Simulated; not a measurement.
# Si, LDA: a self-consistent calculation at fixed positions

Program: an electronic-structure code (development build), plane waves with its own PAW datasets. The system is an isolated atom, molecule or cluster in a periodic box.

## Input

Lengths are in Å, energies in eV and positions fractional. Keys for the starting density, mixing and convergence are left out.

```yaml
crystal:
  lattice:
    - [9.952457, 0.0, 0.0]
    - [0.0, 11.047397, 0.0]
    - [0.0, 0.0, 10.630019]
  atoms:
    - { symbol: Si, position: [0.111987, 0.922162, 0.978467] }
kpoints:
  mp_grid: { grid: [1, 1, 1], shift: [0.0, 0.0, 0.0] }
magnetization:
  spin_polarized: false
scf:
  occupations: { method: fermi_dirac }
  lower_state_search: "off"
hamiltonian:
  pseudopotentials: { kind: paw }
  xc: lda
basis:
  ecutwfc: 420
```

## Result

- Free energy: -603.0764 eV per cell, -603.0764 eV per atom (its zero depends on the PAW datasets)
- Energy extrapolated to zero smearing: -602.8855 eV per cell
- Valence electrons: 4
- k-points at the start of the run: 1
- Spin: not polarised

Electrons near each atom are the smooth valence density's integral over a sphere (radii in Å: Si 1.40). The spheres may overlap, only waves up to 11 Å⁻¹ are summed, and the values aren't ionic charges.

| Atom | Electrons |
|---|---|
| Si 1 | 2.54 |

Long-wave Fourier components of the smooth valence density, as its integral over the cell times exp(-iG·r), in electrons:

| h k l | d, Å | Re | Im |
|---|---|---|---|
| 0 1 0 | 11.047 | 3.16 | 1.68 |
| 0 0 1 | 10.630 | 3.52 | 0.48 |
| 1 0 0 | 9.953 | 2.66 | -2.26 |
| 0 1 1 | 7.660 | 2.58 | 1.86 |
| 0 1 -1 | 7.660 | 2.99 | 1.10 |
| 1 1 0 | 7.394 | 3.06 | -0.67 |
| 1 -1 0 | 7.394 | 1.16 | -2.91 |
| 1 0 1 | 7.265 | 2.62 | -1.67 |
| 1 0 -1 | 7.265 | 2.08 | -2.31 |
| 1 1 1 | 6.070 | 2.78 | -0.22 |
| 1 1 -1 | 6.070 | 2.62 | -0.96 |
| 1 -1 1 | 6.070 | 1.37 | -2.43 |
| 1 -1 -1 | 6.070 | 0.67 | -2.71 |
| 0 2 0 | 5.524 | 1.45 | 2.15 |

This state isn't known to be the ground state.
